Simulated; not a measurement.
# TiO3Sr, a composed functional: a self-consistent calculation at fixed positions

Program: an electronic-structure code (development build), plane waves with its own PAW datasets. The cell is a known structure type with other elements put in, at an estimated volume. It was generated, and needn't be a real material.

## Input

Lengths are in Å, energies in eV and positions fractional. Keys for the starting density, mixing and convergence are left out.

```yaml
crystal:
  lattice:
    - [3.880047, 0.0, 0.0]
    - [0.0, 3.880047, 0.0]
    - [0.0, 0.0, 3.880047]
  atoms:
    - { symbol: Ti, position: [0.5, 0.5, 0.5] }
    - { symbol: O, position: [0.5, 0.5, 0.0] }
    - { symbol: O, position: [0.0, 0.5, 0.5] }
    - { symbol: O, position: [0.5, 0.0, 0.5] }
    - { symbol: Sr, position: [0.0, 0.0, 0.0] }
kpoints:
  mp_grid: { grid: [3, 3, 3], shift: [0, 0, 0] }
magnetization:
  spin_polarized: false
scf:
  occupations: { method: fermi_dirac }
hamiltonian:
  pseudopotentials: { kind: paw }
  xc:
    exchange: pbe
    correlation: pbe
    exx: { coeff: 0.414, omega: 0.312 }
basis:
  ecutwfc: 420
```

## Result

The hybrid ran on the mesh above. Its free energy and density were then corrected to a 5×5×5 mesh, by adding the change that a PBE run showed between the two meshes.

- Free energy: -7757.4522 eV per cell, -1551.4904 eV per atom (its zero depends on the PAW datasets)
- Valence electrons: 40
- k-points at the start of the run: 4
- Spin: not polarised

Electrons near each atom are the smooth valence density's integral over a sphere (radii in Å: Ti 1.40, O 0.95, Sr 1.40). The spheres may overlap, only waves up to 11 Å⁻¹ are summed, and the values aren't ionic charges.

| Atom | Electrons |
|---|---|
| Ti 1 | 12.05 |
| O 2 | 5.82 |
| O 3 | 5.82 |
| O 4 | 5.82 |
| Sr 5 | 8.04 |

Long-wave Fourier components of the smooth valence density, as its integral over the cell times exp(-iG·r), in electrons:

| h k l | d, Å | Re | Im |
|---|---|---|---|
| 0 0 1 | 3.880 | -7.55 | 0.00 |
| 0 1 0 | 3.880 | -7.55 | 0.00 |
| 1 0 0 | 3.880 | -7.55 | 0.00 |
| 0 1 1 | 2.744 | 6.37 | 0.00 |
| 0 1 -1 | 2.744 | 6.37 | 0.00 |
| 1 0 1 | 2.744 | 6.37 | 0.00 |
| 1 0 -1 | 2.744 | 6.37 | 0.00 |
| 1 1 0 | 2.744 | 6.37 | 0.00 |
| 1 -1 0 | 2.744 | 6.37 | 0.00 |
| 1 1 1 | 2.240 | 8.24 | 0.00 |
| 1 1 -1 | 2.240 | 8.24 | 0.00 |
| 1 -1 1 | 2.240 | 8.24 | 0.00 |
| 1 -1 -1 | 2.240 | 8.24 | 0.00 |
| 0 0 2 | 1.940 | 15.4 | 0.00 |

This state isn't known to be the ground state.
